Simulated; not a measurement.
# P, r2SCAN: a self-consistent calculation at fixed positions

Program: an electronic-structure code (development build), plane waves with its own PAW datasets. The system is an isolated atom, molecule or cluster in a periodic box.

## Input

Lengths are in Å, energies in eV and positions fractional. Keys for the starting density, mixing and convergence are left out.

```yaml
crystal:
  lattice:
    - [8.461909, 0.0, 0.0]
    - [0.0, 8.395653, 0.0]
    - [0.0, 0.0, 8.423268]
  atoms:
    - { symbol: P, position: [0.5, 0.5, 0.5], spin: 3.0 }
kpoints:
  mp_grid: { grid: [1, 1, 1], shift: [0.0, 0.0, 0.0] }
magnetization:
  spin_polarized: true
scf:
  occupations: { method: gaussian, width: 0.0255 }
hamiltonian:
  pseudopotentials: { kind: paw }
  xc: r2scan
basis:
  ecutwfc: 500
```

## Result

- Free energy: -755.7754 eV per cell, -755.7754 eV per atom (its zero depends on the PAW datasets)
- Energy extrapolated to zero smearing: -755.7754 eV per cell
- Valence electrons: 5
- k-points at the start of the run: 1
- Spin: collinear
- Total spin moment of the cell: about 3.0 μB

Electrons near each atom are the smooth valence density's integral over a sphere (radii in Å: P 1.39). The spheres may overlap, only waves up to 11 Å⁻¹ are summed, and the values aren't ionic charges. The spin moments are the program's own, from other spheres that don't overlap.

| Atom | Electrons | Spin moment, μB |
|---|---|---|
| P 1 | 3.74 | 3.00 |

Long-wave Fourier components of the smooth valence density, as its integral over the cell times exp(-iG·r), in electrons:

| h k l | d, Å | Re | Im |
|---|---|---|---|
| 1 0 0 | 8.462 | -4.34 | 0.00 |
| 0 0 1 | 8.423 | -4.34 | 0.00 |
| 0 1 0 | 8.396 | -4.33 | 0.00 |
| 1 0 1 | 5.970 | 3.77 | 0.00 |
| 1 0 -1 | 5.970 | 3.77 | 0.00 |
| 1 1 0 | 5.960 | 3.77 | 0.00 |
| 1 -1 0 | 5.960 | 3.77 | 0.00 |
| 0 1 1 | 5.946 | 3.77 | 0.00 |
| 0 1 -1 | 5.946 | 3.77 | 0.00 |
| 1 1 1 | 4.865 | -3.28 | 0.00 |
| 1 1 -1 | 4.865 | -3.28 | 0.00 |
| 1 -1 1 | 4.865 | -3.28 | 0.00 |
| 1 -1 -1 | 4.865 | -3.28 | 0.00 |
| 2 0 0 | 4.231 | 2.87 | 0.00 |

This state isn't known to be the ground state.
